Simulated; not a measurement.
# F6Cs2Ni, r2SCAN with spin-orbit coupling: a self-consistent calculation at fixed positions

Program: an electronic-structure code (development build), plane waves with its own PAW datasets. The cell is a known structure type with other elements put in, at an estimated volume. It was generated, and needn't be a real material.

## Input

Lengths are in Å, energies in eV and positions fractional. Keys for the starting density, mixing and convergence are left out.

```yaml
crystal:
  lattice:
    - [5.947663, 0.0, 0.0]
    - [-2.973832, 5.15083, 0.0]
    - [0.0, 0.0, 4.778227]
  atoms:
    - { symbol: F, position: [0.1626, 0.8374, 0.226] }
    - { symbol: F, position: [0.1626, 0.3252, 0.226] }
    - { symbol: F, position: [0.6748, 0.8374, 0.226] }
    - { symbol: F, position: [0.8374, 0.1626, 0.774] }
    - { symbol: F, position: [0.3252, 0.1626, 0.774] }
    - { symbol: F, position: [0.8374, 0.6748, 0.774] }
    - { symbol: Cs, position: [0.3333, 0.6667, 0.7088] }
    - { symbol: Cs, position: [0.6667, 0.3333, 0.2912] }
    - { symbol: Ni, position: [0.0, 0.0, 0.0] }
kpoints:
  mp_grid: { grid: [4, 4, 4], shift: [0.0, 0.0, 0.0] }
magnetization:
  noncollinear: true
  spin_orbit: true
scf:
  occupations: { method: fermi_dirac, width: 0.0357 }
hamiltonian:
  pseudopotentials: { kind: paw_fr }
  xc: r2scan
basis:
  ecutwfc: 500
```

## Result

- Free energy: -22050.9937 eV per cell, -2450.1104 eV per atom (its zero depends on the PAW datasets)
- Energy extrapolated to zero smearing: -22050.9937 eV per cell
- Valence electrons: 78
- k-points at the start of the run: 24
- Spin: spinor wavefunctions, with every site's spin moment under 0.01 μB

Electrons near each atom are the smooth valence density's integral over a sphere (radii in Å: F 0.96, Cs 1.40, Ni 1.38). The spheres may overlap, only waves up to 11 Å⁻¹ are summed, and the values aren't ionic charges.

| Atom | Electrons |
|---|---|
| F 1 | 6.63 |
| F 2 | 6.63 |
| F 3 | 6.63 |
| F 4 | 6.63 |
| F 5 | 6.63 |
| F 6 | 6.63 |
| Cs 7 | 6.73 |
| Cs 8 | 6.73 |
| Ni 9 | 17.56 |

Long-wave Fourier components of the smooth valence density, as the integral over the cell of the density times exp(-iG·r), in electrons:

| h k l | d, Å | Re | Im |
|---|---|---|---|
| 1 0 0 | 5.151 | 17.5 | 0.00 |
| 0 1 0 | 5.151 | 17.5 | 0.00 |
| 1 -1 0 | 5.151 | 17.5 | 0.00 |
| 0 0 1 | 4.778 | 18.4 | 0.00 |
| 0 1 1 | 3.503 | 18.9 | 0.00 |
| 0 1 -1 | 3.503 | 13.2 | 0.00 |
| 1 0 1 | 3.503 | 13.2 | 0.00 |
| 1 0 -1 | 3.503 | 18.9 | 0.00 |
| 1 -1 1 | 3.503 | 18.9 | 0.00 |
| 1 -1 -1 | 3.503 | 13.2 | 0.00 |
| 1 1 0 | 2.974 | 8.17 | 0.00 |
| 2 -1 0 | 2.974 | 8.17 | 0.00 |
| 1 -2 0 | 2.974 | 8.17 | 0.00 |
| 2 0 0 | 2.575 | -4.65 | 0.00 |

This state isn't known to be the ground state.
